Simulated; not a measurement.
# ErTbAs4, PBE: a self-consistent calculation at fixed positions

Program: an electronic-structure code (development build), plane waves with its own PAW datasets. The cell is a crystal's, with a point defect. It was generated, and needn't be a real material.

## Input

Lengths are in Å, energies in eV and positions fractional. Keys for the starting density, mixing and convergence are left out.

```yaml
crystal:
  lattice:
    - [-2.03235, 5.676289, 4.646463]
    - [3.901161, -0.044276, -0.012668]
    - [1.943798, 1.826881, -4.602288]
  atoms:
    - { symbol: Er, position: [0.989062, 0.007328, 0.011029] }
    - { symbol: Tb, position: [0.50298, 0.009107, 0.507837] }
    - { symbol: As, position: [0.157851, 0.332969, 0.500287] }
    - { symbol: As, position: [0.672191, 0.333875, 0.025086] }
    - { symbol: As, position: [0.325571, 0.664476, 0.006436] }
    - { symbol: As, position: [0.836899, 0.651046, 0.496184] }
kpoints:
  mp_grid: { grid: [3, 5, 4], shift: [0.0, 0.0, 0.5] }
magnetization:
  spin_polarized: false
scf:
  occupations: { method: fermi_dirac }
  lower_state_search: "off"
hamiltonian:
  pseudopotentials: { kind: paw }
  xc: pbe
basis:
  ecutwfc: 420
```

## Result

- Free energy: -41452.8100 eV per cell, -6908.8017 eV per atom (its zero depends on the PAW datasets)
- Energy extrapolated to zero smearing: -41452.1154 eV per cell
- Valence electrons: 101
- k-points at the start of the run: 30
- Spin: not polarised

Electrons near each atom are the smooth valence density's integral over a sphere (radii in Å: Er 1.40, Tb 1.40, As 1.40). The spheres may overlap, only waves up to 11 Å⁻¹ are summed, and the values aren't ionic charges.

| Atom | Electrons |
|---|---|
| Er 1 | 20.02 |
| Tb 2 | 16.87 |
| As 3 | 13.87 |
| As 4 | 13.92 |
| As 5 | 13.87 |
| As 6 | 13.91 |

Long-wave Fourier components of the smooth valence density, as its integral over the cell times exp(-iG·r), in electrons:

| h k l | d, Å | Re | Im |
|---|---|---|---|
| 1 0 0 | 6.976 | 4.89 | 1.84 |
| 0 0 1 | 4.726 | 2.87 | -3.30 |
| 1 0 -1 | 4.607 | 6.43 | 1.50 |
| 1 -1 -1 | 3.600 | 9.15 | 3.46 |
| 0 1 0 | 3.583 | 5.80 | -2.17 |
| 2 0 0 | 3.488 | 6.60 | 1.21 |
| 1 0 1 | 3.460 | 8.23 | -0.37 |
| 1 -1 0 | 3.426 | 0.56 | 0.97 |
| 0 1 1 | 3.371 | 2.84 | 1.36 |
| 2 0 -1 | 3.323 | 0.51 | 2.01 |
| 2 -1 -1 | 3.051 | 2.54 | 5.66 |
| 1 1 0 | 2.993 | 2.97 | 0.12 |
| 2 -1 0 | 2.735 | 61.5 | 2.54 |
| 1 1 1 | 2.673 | 60.5 | -2.10 |

This state isn't known to be the ground state.
